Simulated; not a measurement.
# O10Se2Y4, LDA: a self-consistent calculation at fixed positions

Program: an electronic-structure code (development build), plane waves with its own PAW datasets. The cell is a known structure type with other elements put in, at an estimated volume. It was generated, and needn't be a real material.

## Input

Lengths are in Å, energies in eV and positions fractional. Keys for the starting density, mixing and convergence are left out.

```yaml
crystal:
  lattice:
    - [0.0, 5.586888, 0.0]
    - [6.792584, -2.793444, 0.0]
    - [3.031542, 0.0, -6.247374]
  atoms:
    - { symbol: O, position: [0.2535, 0.0, 0.0] }
    - { symbol: O, position: [0.7465, 0.0, 0.0] }
    - { symbol: O, position: [0.715, 0.43, 0.7085] }
    - { symbol: O, position: [0.285, 0.57, 0.2915] }
    - { symbol: Se, position: [0.8317, 0.6634, 0.6586] }
    - { symbol: Se, position: [0.1683, 0.3366, 0.3414] }
    - { symbol: "Y", position: [0.5255, 0.051, 0.7269] }
    - { symbol: "Y", position: [0.4745, 0.949, 0.2731] }
    - { symbol: O, position: [0.1024, 0.2048, 0.5736] }
    - { symbol: O, position: [0.8976, 0.7952, 0.4264] }
    - { symbol: O, position: [0.0693, 0.712, 0.7526] }
    - { symbol: O, position: [0.3573, 0.288, 0.2474] }
    - { symbol: O, position: [0.9307, 0.288, 0.2474] }
    - { symbol: O, position: [0.6427, 0.712, 0.7526] }
    - { symbol: "Y", position: [0.1473, 0.2946, 0.8913] }
    - { symbol: "Y", position: [0.8527, 0.7054, 0.1087] }
kpoints:
  mp_grid: { grid: [4, 3, 3], shift: [0.0, 0.5, 0.0] }
magnetization:
  spin_polarized: false
scf:
  occupations: { method: gaussian, width: 0.0351 }
  lower_state_search: "off"
hamiltonian:
  pseudopotentials: { kind: paw }
  xc: lda
basis:
  ecutwfc: 420
```

## Result

- Free energy: -31292.8608 eV per cell, -1955.8038 eV per atom (its zero depends on the PAW datasets)
- Energy extrapolated to zero smearing: -31292.8556 eV per cell
- Valence electrons: 136
- k-points at the start of the run: 19
- Spin: not polarised

Electrons near each atom are the smooth valence density's integral over a sphere (radii in Å: O 0.95, Se 1.40, Y 1.40). The spheres may overlap, only waves up to 11 Å⁻¹ are summed, and the values aren't ionic charges.

| Atom | Electrons |
|---|---|
| O 1 | 5.69 |
| O 2 | 5.69 |
| O 3 | 6.11 |
| O 4 | 6.11 |
| Se 5 | 22.03 |
| Se 6 | 22.03 |
| Y 7 | 8.88 |
| Y 8 | 8.88 |
| O 9 | 6.12 |
| O 10 | 6.12 |
| O 11 | 6.11 |
| O 12 | 6.11 |
| O 13 | 6.11 |
| O 14 | 6.11 |
| Y 15 | 8.84 |
| Y 16 | 8.84 |

Long-wave Fourier components of the smooth valence density, as its integral over the cell times exp(-iG·r), in electrons:

| h k l | d, Å | Re | Im |
|---|---|---|---|
| 0 0 1 | 6.247 | -5.54 | 0.00 |
| 0 1 0 | 6.111 | -3.63 | 0.00 |
| 0 1 1 | 5.819 | -3.71 | 0.00 |
| 1 0 0 | 5.081 | 16.0 | 0.00 |
| 1 -1 0 | 5.081 | 16.0 | 0.00 |
| 1 0 1 | 4.347 | -29.3 | 0.00 |
| 1 -1 -1 | 4.347 | -29.2 | 0.00 |
| 0 1 -1 | 3.645 | 28.1 | 0.00 |
| 1 -1 1 | 3.632 | 17.9 | 0.00 |
| 1 0 -1 | 3.632 | 17.9 | 0.00 |
| 0 1 2 | 3.460 | 35.1 | 0.00 |
| 1 1 1 | 3.458 | 13.9 | 0.00 |
| 1 -2 -1 | 3.458 | 13.9 | 0.00 |
| 0 2 1 | 3.390 | 35.3 | 0.00 |

This state isn't known to be the ground state.
